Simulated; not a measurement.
# Bi2Pd3O8Li2, PBE: a self-consistent calculation at fixed positions

Program: an electronic-structure code (development build), plane waves with its own PAW datasets. The cell is a crystal's, with a point defect. It was generated, and needn't be a real material.

## Input

Lengths are in Å, energies in eV and positions fractional. Keys for the starting density, mixing and convergence are left out.

```yaml
crystal:
  lattice:
    - [7.085394, 0.080451, -0.000375]
    - [0.080451, 7.006045, 0.041509]
    - [-0.000236, 0.026162, 4.393971]
  atoms:
    - { symbol: Bi, position: [0.270604, 0.250847, 0.515866] }
    - { symbol: Bi, position: [0.756069, 0.758317, 0.528259] }
    - { symbol: Pd, position: [0.466033, 0.995425, 0.020038] }
    - { symbol: Pd, position: [0.504149, 0.499165, 0.963696] }
    - { symbol: Pd, position: [0.004123, 0.491315, 0.03419] }
    - { symbol: O, position: [0.267651, 0.989238, 0.236064] }
    - { symbol: O, position: [0.520339, 0.237509, 0.254146] }
    - { symbol: O, position: [0.241999, 0.541416, 0.209929] }
    - { symbol: O, position: [0.989762, 0.215529, 0.222349] }
    - { symbol: O, position: [0.718971, 0.021182, 0.763658] }
    - { symbol: O, position: [0.019129, 0.752371, 0.765637] }
    - { symbol: O, position: [0.771304, 0.485792, 0.749853] }
    - { symbol: O, position: [0.492614, 0.770327, 0.774973] }
    - { symbol: Li, position: [0.754497, 0.251692, 0.52604] }
    - { symbol: Li, position: [0.249536, 0.759357, 0.498876] }
kpoints:
  mp_grid: { grid: [3, 3, 4], shift: [0.0, 0.0, 0.5] }
magnetization:
  spin_polarized: false
scf:
  occupations: { method: fermi_dirac }
  lower_state_search: "off"
hamiltonian:
  pseudopotentials: { kind: paw }
  xc: pbe
basis:
  ecutwfc: 420
```

## Result

- Free energy: -50651.9140 eV per cell, -3376.7943 eV per atom (its zero depends on the PAW datasets)
- Energy extrapolated to zero smearing: -50651.7591 eV per cell
- Valence electrons: 138
- k-points at the start of the run: 18
- Spin: not polarised

Electrons near each atom are the smooth valence density's integral over a sphere (radii in Å: Bi 1.40, Pd 1.40, O 0.95, Li 1.40). The spheres may overlap, only waves up to 11 Å⁻¹ are summed, and the values aren't ionic charges.

| Atom | Electrons |
|---|---|
| Bi 1 | 12.76 |
| Bi 2 | 12.96 |
| Pd 3 | 18.17 |
| Pd 4 | 17.24 |
| Pd 5 | 17.46 |
| O 6 | 5.78 |
| O 7 | 5.64 |
| O 8 | 5.62 |
| O 9 | 5.44 |
| O 10 | 5.57 |
| O 11 | 5.54 |
| O 12 | 5.65 |
| O 13 | 5.70 |
| Li 14 | 3.41 |
| Li 15 | 3.31 |

Long-wave Fourier components of the smooth valence density, as its integral over the cell times exp(-iG·r), in electrons:

| h k l | d, Å | Re | Im |
|---|---|---|---|
| 1 0 0 | 7.084 | -17.7 | -3.24 |
| 0 1 0 | 7.004 | -12.9 | 0.16 |
| 1 1 0 | 5.039 | -30.0 | -1.83 |
| 1 -1 0 | 4.925 | -4.24 | -3.63 |
| 0 0 1 | 4.394 | 21.2 | 1.93 |
| 0 1 1 | 3.742 | -30.5 | -2.32 |
| 1 0 -1 | 3.734 | 7.91 | 0.13 |
| 1 0 1 | 3.733 | -30.5 | -8.28 |
| 0 1 -1 | 3.702 | 3.96 | 3.30 |
| 2 0 0 | 3.542 | 15.8 | 5.77 |
| 0 2 0 | 3.502 | 15.9 | -0.02 |
| 1 1 1 | 3.325 | 0.93 | -2.84 |
| 1 1 -1 | 3.298 | 2.45 | -7.70 |
| 1 -1 -1 | 3.293 | -25.3 | -5.95 |

This state isn't known to be the ground state.
